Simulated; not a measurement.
# Li2Ru, a composed functional: a self-consistent calculation at fixed positions

Program: an electronic-structure code (development build), plane waves with its own PAW datasets. The cell is a known structure type with other elements put in, at an estimated volume. It was generated, and needn't be a real material.

## Input

Lengths are in Å, energies in eV and positions fractional. Keys for the starting density, mixing and convergence are left out.

```yaml
crystal:
  lattice:
    - [0.0, 2.41665143, 2.41665143]
    - [2.41665143, 0.0, 2.41665143]
    - [2.41665143, 2.41665143, 0.0]
  atoms:
    - { symbol: Li, position: [0.25, 0.25, 0.25] }
    - { symbol: Li, position: [0.75, 0.75, 0.75] }
    - { symbol: Ru, position: [0.5, 0.5, 0.5] }
kpoints:
  mp_grid: { grid: [6, 6, 6], shift: [0.0, 0.0, 0.0] }
magnetization:
  spin_polarized: false
scf:
  occupations: { method: fermi_dirac, width: 0.0179 }
  lower_state_search: "off"
hamiltonian:
  pseudopotentials: { kind: paw }
  xc: { exchange: r2scan, correlation: pbesol }
basis:
  ecutwfc: 500
```

## Result

- Free energy: -6303.6354 eV per cell, -2101.2118 eV per atom (its zero depends on the PAW datasets)
- Energy extrapolated to zero smearing: -6303.6347 eV per cell
- Valence electrons: 22
- k-points at the start of the run: 16
- Spin: not polarised

Electrons near each atom are the smooth valence density's integral over a sphere (radii in Å: Li 1.40, Ru 1.40). The spheres may overlap, only waves up to 11 Å⁻¹ are summed, and the values aren't ionic charges.

| Atom | Electrons |
|---|---|
| Li 1 | 5.19 |
| Li 2 | 5.19 |
| Ru 3 | 15.56 |

Long-wave Fourier components of the smooth valence density, as its integral over the cell times exp(-iG·r), in electrons:

| h k l | d, Å | Re | Im |
|---|---|---|---|
| 0 0 1 | 2.791 | -9.11 | 0.00 |
| 0 1 0 | 2.791 | -9.11 | 0.00 |
| 1 0 0 | 2.791 | -9.11 | 0.00 |
| 1 1 1 | 2.791 | -9.11 | 0.00 |
| 0 1 1 | 2.417 | 4.45 | 0.00 |
| 1 0 1 | 2.417 | 4.45 | 0.00 |
| 1 1 0 | 2.417 | 4.45 | 0.00 |
| 0 1 -1 | 1.709 | 7.02 | 0.00 |
| 1 0 -1 | 1.709 | 7.02 | 0.00 |
| 1 1 2 | 1.709 | 7.02 | 0.00 |
| 1 2 1 | 1.709 | 7.02 | 0.00 |
| 1 -1 0 | 1.709 | 7.02 | 0.00 |
| 2 1 1 | 1.709 | 7.02 | 0.00 |
| 0 1 2 | 1.457 | -2.82 | 0.00 |

This state isn't known to be the ground state.
